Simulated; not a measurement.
# Na2Cl2, PBE: a self-consistent calculation at fixed positions

Program: an electronic-structure code (development build), plane waves with its own PAW datasets. The cell is a slab in vacuum. It was generated, and needn't be a real material.

## Input

Lengths are in Å, energies in eV and positions fractional. Keys for the starting density, mixing and convergence are left out.

```yaml
crystal:
  lattice:
    - [4.066771, 0.0, 0.0]
    - [2.031582, -3.518537, 0.0]
    - [0.0, 0.0, 16.528388]
  atoms:
    - { symbol: Na, position: [0.280982, 0.2217, 0.152996] }
    - { symbol: Na, position: [0.566358, 0.590082, 0.355011] }
    - { symbol: Cl, position: [0.582557, 0.589356, 0.05024] }
    - { symbol: Cl, position: [0.974085, 0.869584, 0.251078] }
kpoints:
  mp_grid: { grid: [5, 5, 1], shift: [0.0, 0.0, 0.0] }
magnetization:
  spin_polarized: false
scf:
  occupations: { method: fermi_dirac }
  lower_state_search: "off"
hamiltonian:
  pseudopotentials: { kind: paw }
  xc: pbe
basis:
  ecutwfc: 420
```

## Result

- Free energy: -5136.6722 eV per cell, -1284.1681 eV per atom (its zero depends on the PAW datasets)
- Energy extrapolated to zero smearing: -5136.6228 eV per cell
- Valence electrons: 32
- k-points at the start of the run: 13
- Spin: not polarised

Electrons near each atom are the smooth valence density's integral over a sphere (radii in Å: Na 1.40, Cl 1.28). The spheres may overlap, only waves up to 11 Å⁻¹ are summed, and the values aren't ionic charges.

| Atom | Electrons |
|---|---|
| Na 1 | 8.22 |
| Na 2 | 8.17 |
| Cl 3 | 6.08 |
| Cl 4 | 6.21 |

Long-wave Fourier components of the smooth valence density, as its integral over the cell times exp(-iG·r), in electrons:

| h k l | d, Å | Re | Im |
|---|---|---|---|
| 0 0 1 | 16.528 | 6.33 | -23.2 |
| 0 0 2 | 8.264 | -6.23 | -3.54 |
| 0 0 3 | 5.510 | 3.19 | -3.97 |
| 0 0 4 | 4.132 | -5.67 | -3.78 |
| 1 0 0 | 3.522 | -7.22 | -1.24 |
| 1 1 0 | 3.520 | 1.29 | -5.90 |
| 0 1 0 | 3.518 | -5.35 | 2.31 |
| 1 0 1 | 3.445 | -2.44 | -0.57 |
| 1 0 -1 | 3.445 | 1.68 | -6.82 |
| 1 1 1 | 3.443 | -6.67 | -0.24 |
| 1 1 -1 | 3.443 | -2.38 | 0.38 |
| 0 1 1 | 3.441 | 2.04 | -2.27 |
| 0 1 -1 | 3.441 | -0.21 | -6.03 |
| 0 0 5 | 3.306 | 1.30 | 5.74 |

This state isn't known to be the ground state.
